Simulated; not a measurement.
# TlTi3, PBE +U: a self-consistent calculation at fixed positions

Program: an electronic-structure code (development build), plane waves with its own PAW datasets. The cell is a known structure type with other elements put in, then strained and with its atoms displaced. It was generated, and needn't be a real material.

## Input

Lengths are in Å, energies in eV and positions fractional. Keys for the starting density, mixing and convergence are left out.

```yaml
crystal:
  lattice:
    - [4.251759, -0.002894, -0.001555]
    - [-0.002894, 4.251395, -0.002701]
    - [-0.001555, -0.002701, 4.254221]
  atoms:
    - { symbol: Tl, position: [0.985045, 0.026849, 0.953648] }
    - { symbol: Ti, position: [0.064964, 0.444869, 0.470728] }
    - { symbol: Ti, position: [0.481243, 0.009205, 0.558437] }
    - { symbol: Ti, position: [0.480225, 0.489468, 0.978829] }
kpoints:
  mp_grid: { grid: [4, 4, 4], shift: [0.5, 0.5, 0.0] }
magnetization:
  spin_polarized: false
scf:
  occupations: { method: fermi_dirac, width: 0.0258 }
  lower_state_search: "off"
hamiltonian:
  pseudopotentials: { kind: paw }
  xc: pbe
  hubbard:
    projectors: all-electron-ortho-atomic
    sites: [{ species: Ti, l: d, u: 7.65, j: 0.54 }]
basis:
  ecutwfc: 420
```

## Result

- Free energy: -18923.3482 eV per cell, -4730.8371 eV per atom (its zero depends on the PAW datasets)
- Energy extrapolated to zero smearing: -18923.3481 eV per cell
- Valence electrons: 49
- k-points at the start of the run: 32
- Spin: not polarised

Electrons near each atom are the smooth valence density's integral over a sphere (radii in Å: Tl 1.40, Ti 1.40). The spheres may overlap, only waves up to 11 Å⁻¹ are summed, and the values aren't ionic charges.

| Atom | Electrons |
|---|---|
| Tl 1 | 11.76 |
| Ti 2 | 10.86 |
| Ti 3 | 10.90 |
| Ti 4 | 10.80 |

Eigenvalues of the Hubbard occupation matrices (for one spin):

- Ti 2 3d: 0.07 0.08 0.08 0.26 0.88
- Ti 3 3d: 0.06 0.08 0.09 0.28 0.86
- Ti 4 3d: 0.05 0.07 0.13 0.21 0.87

Long-wave Fourier components of the smooth valence density, as its integral over the cell times exp(-iG·r), in electrons:

| h k l | d, Å | Re | Im |
|---|---|---|---|
| 0 0 1 | 4.254 | 0.46 | 5.51 |
| 1 0 0 | 4.252 | -0.52 | -4.96 |
| 0 1 0 | 4.251 | 0.63 | -5.82 |
| 0 1 -1 | 3.009 | -0.74 | -3.66 |
| 1 0 -1 | 3.008 | 0.14 | 6.27 |
| 1 -1 0 | 3.008 | 1.70 | 5.96 |
| 1 0 1 | 3.006 | -0.60 | 0.59 |
| 0 1 1 | 3.005 | -0.36 | 6.18 |
| 1 1 0 | 3.004 | -0.43 | 0.90 |
| 1 -1 1 | 2.457 | 21.4 | -0.44 |
| 1 -1 -1 | 2.456 | 20.2 | -2.41 |
| 1 1 -1 | 2.456 | 22.5 | -0.45 |
| 1 1 1 | 2.452 | 22.8 | 2.05 |
| 0 0 2 | 2.127 | 17.0 | 1.83 |

This state isn't known to be the ground state.
